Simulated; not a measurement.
# F6TlSn, a composed functional: a self-consistent calculation at fixed positions

Program: an electronic-structure code (development build), plane waves with its own PAW datasets. The cell is a known structure type with other elements put in, at an estimated volume. It was generated, and needn't be a real material.

## Input

Lengths are in Å, energies in eV and positions fractional. Keys for the starting density, mixing and convergence are left out.

```yaml
crystal:
  lattice:
    - [5.57362, 0.0, 0.0]
    - [-2.78681, 4.826903, 0.0]
    - [-2.78681, 1.608968, 4.95774]
  atoms:
    - { symbol: F, position: [0.421, 0.981, 0.249] }
    - { symbol: F, position: [0.019, 0.191, 0.249] }
    - { symbol: F, position: [0.809, 0.579, 0.249] }
    - { symbol: F, position: [0.579, 0.019, 0.751] }
    - { symbol: F, position: [0.981, 0.809, 0.751] }
    - { symbol: F, position: [0.191, 0.421, 0.751] }
    - { symbol: Tl, position: [0.5, 0.5, 0.5] }
    - { symbol: Sn, position: [0.0, 0.0, 0.0] }
kpoints:
  mp_grid: { grid: [4, 4, 4], shift: [0.0, 0.0, 0.0] }
magnetization:
  spin_polarized: false
scf:
  occupations: { method: gaussian, width: 0.1589 }
  lower_state_search: "off"
hamiltonian:
  pseudopotentials: { kind: paw }
  xc: { exchange: r2scan, correlation: pbesol }
basis:
  ecutwfc: 500
```

## Result

- Free energy: -22388.5991 eV per cell, -2798.5749 eV per atom (its zero depends on the PAW datasets)
- Energy extrapolated to zero smearing: -22388.5730 eV per cell
- Valence electrons: 69
- k-points at the start of the run: 14
- Spin: not polarised

Electrons near each atom are the smooth valence density's integral over a sphere (radii in Å: F 0.96, Tl 1.40, Sn 1.40). The spheres may overlap, only waves up to 11 Å⁻¹ are summed, and the values aren't ionic charges.

| Atom | Electrons |
|---|---|
| F 1 | 6.67 |
| F 2 | 6.67 |
| F 3 | 6.67 |
| F 4 | 6.67 |
| F 5 | 6.67 |
| F 6 | 6.67 |
| Tl 7 | 10.88 |
| Sn 8 | 12.01 |

Long-wave Fourier components of the smooth valence density, as its integral over the cell times exp(-iG·r), in electrons:

| h k l | d, Å | Re | Im |
|---|---|---|---|
| 0 0 1 | 4.958 | 1.13 | 0.00 |
| 0 1 0 | 4.591 | 7.00 | 0.00 |
| 1 0 0 | 4.591 | 7.00 | 0.00 |
| 1 -1 -1 | 4.591 | 7.00 | 0.00 |
| 0 1 1 | 4.049 | 14.2 | 0.00 |
| 1 0 -1 | 4.049 | 14.2 | 0.00 |
| 1 -1 0 | 4.049 | 14.2 | 0.00 |
| 1 0 1 | 2.946 | 18.3 | 0.00 |
| 1 -1 -2 | 2.946 | 18.3 | 0.00 |
| 0 1 -1 | 2.946 | 18.3 | 0.00 |
| 1 1 0 | 2.787 | -0.08 | 0.00 |
| 1 -2 -1 | 2.787 | -0.08 | 0.00 |
| 2 -1 -1 | 2.787 | -0.08 | 0.00 |
| 0 1 2 | 2.532 | -3.62 | 0.00 |

This state isn't known to be the ground state.
